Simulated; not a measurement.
# Cl6GaCs2, PBE: a self-consistent calculation at fixed positions

Program: an electronic-structure code (development build), plane waves with its own PAW datasets. The cell is a known structure type with other elements put in, then strained and with its atoms displaced. It was generated, and needn't be a real material.

## Input

Lengths are in Å, energies in eV and positions fractional. Keys for the starting density, mixing and convergence are left out.

```yaml
crystal:
  lattice:
    - [0.091553, 5.203039, 5.031767]
    - [5.160178, 0.053962, 5.069358]
    - [5.209032, 5.289484, 0.005109]
  atoms:
    - { symbol: Cl, position: [0.792039, 0.233872, 0.207577] }
    - { symbol: Cl, position: [0.285272, 0.738507, 0.243597] }
    - { symbol: Cl, position: [0.26629, 0.746832, 0.764582] }
    - { symbol: Cl, position: [0.755898, 0.239592, 0.744665] }
    - { symbol: Cl, position: [0.192073, 0.26473, 0.789525] }
    - { symbol: Cl, position: [0.772785, 0.720734, 0.282069] }
    - { symbol: Ga, position: [0.970459, 0.991072, 0.01405] }
    - { symbol: Cs, position: [0.249351, 0.263862, 0.274164] }
    - { symbol: Cs, position: [0.738848, 0.755967, 0.748528] }
kpoints:
  mp_grid: { grid: [3, 3, 3], shift: [0.0, 0.0, 0.0] }
magnetization:
  spin_polarized: false
scf:
  occupations: { method: fermi_dirac }
  lower_state_search: "off"
hamiltonian:
  pseudopotentials: { kind: paw }
  xc: pbe
basis:
  ecutwfc: 420
```

## Result

- Free energy: -21613.0069 eV per cell, -2401.4452 eV per atom (its zero depends on the PAW datasets)
- Energy extrapolated to zero smearing: -21612.8769 eV per cell
- Valence electrons: 73
- k-points at the start of the run: 14
- Spin: not polarised

Electrons near each atom are the smooth valence density's integral over a sphere (radii in Å: Cl 1.28, Ga 1.40, Cs 1.40). The spheres may overlap, only waves up to 11 Å⁻¹ are summed, and the values aren't ionic charges.

| Atom | Electrons |
|---|---|
| Cl 1 | 6.18 |
| Cl 2 | 6.09 |
| Cl 3 | 6.12 |
| Cl 4 | 6.15 |
| Cl 5 | 6.11 |
| Cl 6 | 6.16 |
| Ga 7 | 11.81 |
| Cs 8 | 6.70 |
| Cs 9 | 6.70 |

Long-wave Fourier components of the smooth valence density, as its integral over the cell times exp(-iG·r), in electrons:

| h k l | d, Å | Re | Im |
|---|---|---|---|
| 1 1 1 | 5.985 | 14.8 | 1.49 |
| 0 0 1 | 5.976 | 12.7 | -0.77 |
| 0 1 0 | 5.904 | 9.86 | 0.67 |
| 1 0 0 | 5.846 | 13.5 | 2.31 |
| 1 0 1 | 5.218 | 9.84 | 0.21 |
| 0 1 1 | 5.137 | 10.5 | -1.17 |
| 1 1 0 | 5.048 | 10.1 | -0.79 |
| 1 1 2 | 3.711 | 9.10 | -3.87 |
| 0 1 -1 | 3.640 | 9.32 | -1.38 |
| 2 1 1 | 3.616 | 9.05 | 1.92 |
| 1 2 1 | 3.616 | 8.91 | 1.14 |
| 1 -1 0 | 3.612 | 8.88 | 6.44 |
| 1 0 -1 | 3.585 | 9.96 | 1.58 |
| 1 0 2 | 3.159 | 11.7 | 0.36 |

This state isn't known to be the ground state.
